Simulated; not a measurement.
# Na2S, PBE: a self-consistent calculation at fixed positions

Program: an electronic-structure code (development build), plane waves with its own PAW datasets. The cell is a known structure type with other elements put in, at an estimated volume. It was generated, and needn't be a real material.

## Input

Lengths are in Å, energies in eV and positions fractional. Keys for the starting density, mixing and convergence are left out.

```yaml
crystal:
  lattice:
    - [0.0, 3.372259, 3.372259]
    - [3.372259, 0.0, 3.372259]
    - [3.372259, 3.372259, 0.0]
  atoms:
    - { symbol: Na, position: [0.25, 0.25, 0.25] }
    - { symbol: Na, position: [0.75, 0.75, 0.75] }
    - { symbol: S, position: [0.0, 0.0, 0.0] }
kpoints:
  mp_grid: { grid: [5, 5, 5], shift: [0.0, 0.0, 0.0] }
magnetization:
  spin_polarized: false
scf:
  occupations: { method: fermi_dirac, width: 0.0255 }
  lower_state_search: "off"
hamiltonian:
  pseudopotentials: { kind: paw }
  xc: pbe
basis:
  ecutwfc: 420
```

## Result

- Free energy: -3878.1055 eV per cell, -1292.7018 eV per atom (its zero depends on the PAW datasets)
- Energy extrapolated to zero smearing: -3878.1055 eV per cell
- Valence electrons: 24
- k-points at the start of the run: 10
- Spin: not polarised

Electrons near each atom are the smooth valence density's integral over a sphere (radii in Å: Na 1.40, S 1.32). The spheres may overlap, only waves up to 11 Å⁻¹ are summed, and the values aren't ionic charges.

| Atom | Electrons |
|---|---|
| Na 1 | 8.26 |
| Na 2 | 8.26 |
| S 3 | 5.26 |

Long-wave Fourier components of the smooth valence density, as its integral over the cell times exp(-iG·r), in electrons:

| h k l | d, Å | Re | Im |
|---|---|---|---|
| 1 1 1 | 3.894 | 3.92 | 0.00 |
| 0 0 1 | 3.894 | 3.92 | 0.00 |
| 0 1 0 | 3.894 | 3.92 | 0.00 |
| 1 0 0 | 3.894 | 3.92 | 0.00 |
| 0 1 1 | 3.372 | -10.7 | 0.00 |
| 1 0 1 | 3.372 | -10.7 | 0.00 |
| 1 1 0 | 3.372 | -10.7 | 0.00 |
| 1 1 2 | 2.385 | 13.4 | 0.00 |
| 1 2 1 | 2.385 | 13.4 | 0.00 |
| 1 -1 0 | 2.385 | 13.4 | 0.00 |
| 2 1 1 | 2.385 | 13.4 | 0.00 |
| 0 1 -1 | 2.385 | 13.4 | 0.00 |
| 1 0 -1 | 2.385 | 13.4 | 0.00 |
| 0 2 1 | 2.034 | 0.76 | 0.00 |

This state isn't known to be the ground state.
